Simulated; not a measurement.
# Cu2ZnSnSe4, PBE: a self-consistent calculation at fixed positions

Program: an electronic-structure code (development build), plane waves with its own PAW datasets. The cell is a known structure type with other elements put in, at an estimated volume. It was generated, and needn't be a real material.

## Input

Lengths are in Å, energies in eV and positions fractional. Keys for the starting density, mixing and convergence are left out.

```yaml
crystal:
  lattice:
    - [0.0, 5.616537, 0.0]
    - [5.616537, 0.0, 0.0]
    - [2.808269, 2.808269, -5.606822]
  atoms:
    - { symbol: Cu, position: [0.0, 0.0, 0.0] }
    - { symbol: Cu, position: [0.75, 0.25, 0.5] }
    - { symbol: Zn, position: [0.25, 0.75, 0.5] }
    - { symbol: Sn, position: [0.5, 0.5, 0.0] }
    - { symbol: Se, position: [0.37161, 0.88441, 0.74358] }
    - { symbol: Se, position: [0.11559, 0.11519, 0.25642] }
    - { symbol: Se, position: [0.88481, 0.37201, 0.74358] }
    - { symbol: Se, position: [0.62799, 0.62839, 0.25642] }
kpoints:
  mp_grid: { grid: [4, 4, 3], shift: [0.5, 0.5, 0.5] }
magnetization:
  spin_polarized: false
scf:
  occupations: { method: fermi_dirac, width: 0.0587 }
  lower_state_search: "off"
hamiltonian:
  pseudopotentials: { kind: paw }
  xc: pbe
basis:
  ecutwfc: 420
```

## Result

- Free energy: -44472.6589 eV per cell, -5559.0824 eV per atom (its zero depends on the PAW datasets)
- Energy extrapolated to zero smearing: -44472.6589 eV per cell
- Valence electrons: 128
- k-points at the start of the run: 24
- Spin: not polarised

Electrons near each atom are the smooth valence density's integral over a sphere (radii in Å: Cu 1.40, Zn 1.40, Sn 1.40, Se 1.40). The spheres may overlap, only waves up to 11 Å⁻¹ are summed, and the values aren't ionic charges.

| Atom | Electrons |
|---|---|
| Cu 1 | 18.62 |
| Cu 2 | 18.61 |
| Zn 3 | 11.43 |
| Sn 4 | 12.41 |
| Se 5 | 15.19 |
| Se 6 | 15.19 |
| Se 7 | 15.19 |
| Se 8 | 15.19 |

Long-wave Fourier components of the smooth valence density, as its integral over the cell times exp(-iG·r), in electrons:

| h k l | d, Å | Re | Im |
|---|---|---|---|
| 0 0 1 | 5.607 | -1.32 | 0.00 |
| 0 1 0 | 5.022 | 7.57 | -6.75 |
| 0 1 1 | 5.022 | 7.57 | 6.75 |
| 1 0 0 | 5.022 | 7.57 | 6.75 |
| 1 0 1 | 5.022 | 7.57 | -6.75 |
| 1 1 1 | 3.971 | 0.32 | 0.00 |
| 1 -1 0 | 3.971 | 0.32 | 0.00 |
| 1 1 0 | 3.241 | 47.5 | -45.6 |
| 1 -1 1 | 3.241 | 47.5 | -45.6 |
| 1 -1 -1 | 3.241 | 47.5 | 45.6 |
| 1 1 2 | 3.241 | 47.5 | 45.6 |
| 0 1 2 | 3.112 | 5.22 | -6.30 |
| 0 1 -1 | 3.112 | 5.22 | 6.30 |
| 1 0 2 | 3.112 | 5.22 | 6.30 |

This state isn't known to be the ground state.
